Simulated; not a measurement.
# SrBi2O5, r2SCAN: a self-consistent calculation at fixed positions

Program: an electronic-structure code (development build), plane waves with its own PAW datasets. The cell is a crystal's, with a point defect. It was generated, and needn't be a real material.

## Input

Lengths are in Å, energies in eV and positions fractional. Keys for the starting density, mixing and convergence are left out.

```yaml
crystal:
  lattice:
    - [2.795001, 4.901527, 0.117965]
    - [-2.590143, 4.783252, 0.102912]
    - [0.014508, 0.122906, 5.358416]
  atoms:
    - { symbol: Sr, position: [0.013619, 0.990657, 0.000993] }
    - { symbol: Bi, position: [0.343959, 0.326329, 0.499969] }
    - { symbol: Bi, position: [0.654068, 0.683839, 0.467649] }
    - { symbol: O, position: [0.993024, 0.621451, 0.277214] }
    - { symbol: O, position: [0.349932, 0.009311, 0.301558] }
    - { symbol: O, position: [0.024813, 0.349908, 0.707117] }
    - { symbol: O, position: [0.368727, 0.61466, 0.71876] }
    - { symbol: O, position: [0.622318, 0.03373, 0.729425] }
kpoints:
  mp_grid: { grid: [4, 4, 4], shift: [0.0, 0.0, 0.0] }
magnetization:
  spin_polarized: false
scf:
  occupations: { method: fermi_dirac, width: 0.0184 }
  lower_state_search: "off"
hamiltonian:
  pseudopotentials: { kind: paw }
  xc: r2scan
basis:
  ecutwfc: 500
```

## Result

- Free energy: -31216.4566 eV per cell, -3902.0571 eV per atom (its zero depends on the PAW datasets)
- Energy extrapolated to zero smearing: -31216.4559 eV per cell
- Valence electrons: 70
- k-points at the start of the run: 36
- Spin: not polarised

Electrons near each atom are the smooth valence density's integral over a sphere (radii in Å: Sr 1.40, Bi 1.40, O 0.95). The spheres may overlap, only waves up to 11 Å⁻¹ are summed, and the values aren't ionic charges.

| Atom | Electrons |
|---|---|
| Sr 1 | 8.01 |
| Bi 2 | 13.37 |
| Bi 3 | 13.16 |
| O 4 | 5.74 |
| O 5 | 5.83 |
| O 6 | 5.70 |
| O 7 | 5.69 |
| O 8 | 5.69 |

Long-wave Fourier components of the smooth valence density, as its integral over the cell times exp(-iG·r), in electrons:

| h k l | d, Å | Re | Im |
|---|---|---|---|
| 0 0 1 | 5.354 | -21.7 | 3.36 |
| 1 1 0 | 4.835 | -13.3 | 0.71 |
| 1 0 0 | 4.790 | -5.46 | -5.97 |
| 0 1 0 | 4.619 | -3.18 | 2.16 |
| 1 1 1 | 3.673 | 13.6 | 6.93 |
| 1 0 1 | 3.617 | 14.5 | -1.77 |
| 0 1 1 | 3.529 | 19.7 | -1.72 |
| 1 0 -1 | 3.525 | 16.7 | 4.54 |
| 1 1 -1 | 3.510 | 19.3 | -5.86 |
| 0 1 -1 | 3.466 | 6.57 | 2.38 |
| 2 1 0 | 2.819 | 7.40 | -4.23 |
| 1 2 0 | 2.714 | 9.81 | 2.57 |
| 1 -1 0 | 2.691 | 7.26 | 3.34 |
| 0 0 2 | 2.677 | -1.32 | 1.93 |

This state isn't known to be the ground state.
